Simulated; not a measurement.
# BiSb, HSE06: a self-consistent calculation at fixed positions

Program: an electronic-structure code (development build), plane waves with its own PAW datasets. The cell is a known structure type with other elements put in, then strained and with its atoms displaced. It was generated, and needn't be a real material.

## Input

Lengths are in Å, energies in eV and positions fractional. Keys for the starting density, mixing and convergence are left out.

```yaml
crystal:
  lattice:
    - [-0.025039, 3.084212, 3.183704]
    - [3.184671, -0.060186, 3.218851]
    - [3.142542, 3.077231, -0.018058]
  atoms:
    - { symbol: Bi, position: [0.016023, 0.977678, 0.025711] }
    - { symbol: Sb, position: [0.479619, 0.523892, 0.465094] }
kpoints:
  mp_grid: { grid: [3, 3, 3], shift: [0, 0, 0] }
magnetization:
  spin_polarized: false
scf:
  occupations: { method: fermi_dirac }
hamiltonian:
  pseudopotentials: { kind: paw }
  xc: hse06
basis:
  ecutwfc: 420
```

## Result

The hybrid ran on the mesh above. Its free energy and density were then corrected to a 5×5×5 mesh, by adding the change that a PBE run showed between the two meshes.

- Free energy: -18888.9507 eV per cell, -9444.4754 eV per atom (its zero depends on the PAW datasets)
- Valence electrons: 30
- k-points at the start of the run: 14
- Spin: not polarised

Electrons near each atom are the smooth valence density's integral over a sphere (radii in Å: Bi 1.40, Sb 1.40). The spheres may overlap, only waves up to 11 Å⁻¹ are summed, and the values aren't ionic charges.

| Atom | Electrons |
|---|---|
| Bi 1 | 12.79 |
| Sb 2 | 13.07 |

Long-wave Fourier components of the smooth valence density, as its integral over the cell times exp(-iG·r), in electrons:

| h k l | d, Å | Re | Im |
|---|---|---|---|
| 0 1 0 | 3.708 | -0.76 | 2.89 |
| 1 0 0 | 3.654 | -0.76 | -2.26 |
| 0 0 1 | 3.642 | -0.67 | -3.74 |
| 1 1 1 | 3.614 | -0.68 | -3.13 |
| 1 1 0 | 3.210 | 17.7 | 0.13 |
| 0 1 1 | 3.175 | 17.6 | 0.46 |
| 1 0 1 | 3.110 | 16.5 | 0.99 |
| 1 2 1 | 2.263 | 12.2 | 0.42 |
| 0 1 -1 | 2.252 | 11.4 | -0.83 |
| 1 0 -1 | 2.252 | 12.1 | -0.28 |
| 1 -1 0 | 2.246 | 11.6 | 0.56 |
| 2 1 1 | 2.215 | 11.3 | 0.95 |
| 1 1 2 | 2.199 | 10.9 | 1.20 |
| 1 2 0 | 1.944 | -1.45 | 1.73 |

This state isn't known to be the ground state.
